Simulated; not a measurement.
# Bi2O3ClGd, PBE +U: a self-consistent calculation at fixed positions

Program: an electronic-structure code (development build), plane waves with its own PAW datasets. The cell is a crystal's, with a point defect. It was generated, and needn't be a real material.

## Input

Lengths are in Å, energies in eV and positions fractional. Keys for the starting density, mixing and convergence are left out.

```yaml
crystal:
  lattice:
    - [3.758216, -0.084956, -0.012043]
    - [-0.084956, 3.817698, 0.026584]
    - [-0.027722, 0.061195, 8.841383]
  atoms:
    - { symbol: Bi, position: [0.4864, 0.537236, 0.709028], spin: 0.0 }
    - { symbol: Bi, position: [0.531806, 0.505392, 0.274055], spin: 0.0 }
    - { symbol: O, position: [0.002107, 0.489284, 0.837377], spin: 0.0 }
    - { symbol: O, position: [0.485388, 0.984025, 0.158884], spin: 0.0 }
    - { symbol: O, position: [0.03237, 0.535447, 0.175657], spin: 0.0 }
    - { symbol: Cl, position: [0.006337, 0.012138, 0.518186], spin: 0.0 }
    - { symbol: Gd, position: [0.997926, 0.951114, 0.988912], spin: 7.0 }
kpoints:
  mp_grid: { grid: [5, 5, 2], shift: [0.0, 0.0, 0.0] }
magnetization:
  spin_polarized: true
scf:
  occupations: { method: fermi_dirac }
hamiltonian:
  pseudopotentials: { kind: paw }
  xc: pbe
  hubbard:
    projectors: all-electron-ortho-atomic
    sites:
      - { species: Gd, l: f, u_eff: 6.55 }
      - { species: Cl, l: p, u_eff: 0.0 }
    v: [{ species: [Gd, Cl], l: [f, p], v: 0.67, r_cut: 4.999 }]
total_charge: 1
basis:
  ecutwfc: 420
```

## Result

- Free energy: -36921.3623 eV per cell, -5274.4803 eV per atom (its zero depends on the PAW datasets)
- Energy extrapolated to zero smearing: -36921.3333 eV per cell
- Valence electrons: 72
- k-points at the start of the run: 26
- Spin: collinear
- Total spin moment of the cell: about 7.1 μB

Electrons near each atom are the smooth valence density's integral over a sphere (radii in Å: Bi 1.40, O 0.95, Cl 1.28, Gd 1.40). The spheres may overlap, only waves up to 11 Å⁻¹ are summed, and the values aren't ionic charges. The spin moments are the program's own, from other spheres that don't overlap.

| Atom | Electrons | Spin moment, μB |
|---|---|---|
| Bi 1 | 12.62 | 0.01 |
| Bi 2 | 12.94 | 0.00 |
| O 3 | 5.71 | -0.01 |
| O 4 | 5.71 | -0.03 |
| O 5 | 5.78 | -0.01 |
| Cl 6 | 6.12 | 0.00 |
| Gd 7 | 15.69 | 6.83 |

Long-wave Fourier components of the smooth valence density, as its integral over the cell times exp(-iG·r), in electrons:

| h k l | d, Å | Re | Im |
|---|---|---|---|
| 0 0 1 | 8.841 | 13.3 | -3.62 |
| 0 0 2 | 4.420 | -8.99 | -5.84 |
| 0 1 0 | 3.814 | -7.56 | 7.23 |
| 1 0 0 | 3.755 | 2.96 | -0.48 |
| 0 1 1 | 3.520 | 8.25 | 1.66 |
| 0 1 -1 | 3.485 | 8.77 | 6.10 |
| 1 0 -1 | 3.464 | 12.0 | -5.75 |
| 1 0 1 | 3.449 | 14.5 | 4.75 |
| 0 0 3 | 2.947 | 2.32 | 4.99 |
| 0 1 2 | 2.908 | 30.9 | -2.27 |
| 1 0 -2 | 2.870 | 25.7 | -6.63 |
| 0 1 -2 | 2.869 | 27.1 | 3.03 |
| 1 0 2 | 2.854 | 21.9 | 6.30 |
| 1 -1 0 | 2.738 | 13.1 | -1.36 |

This state isn't known to be the ground state.
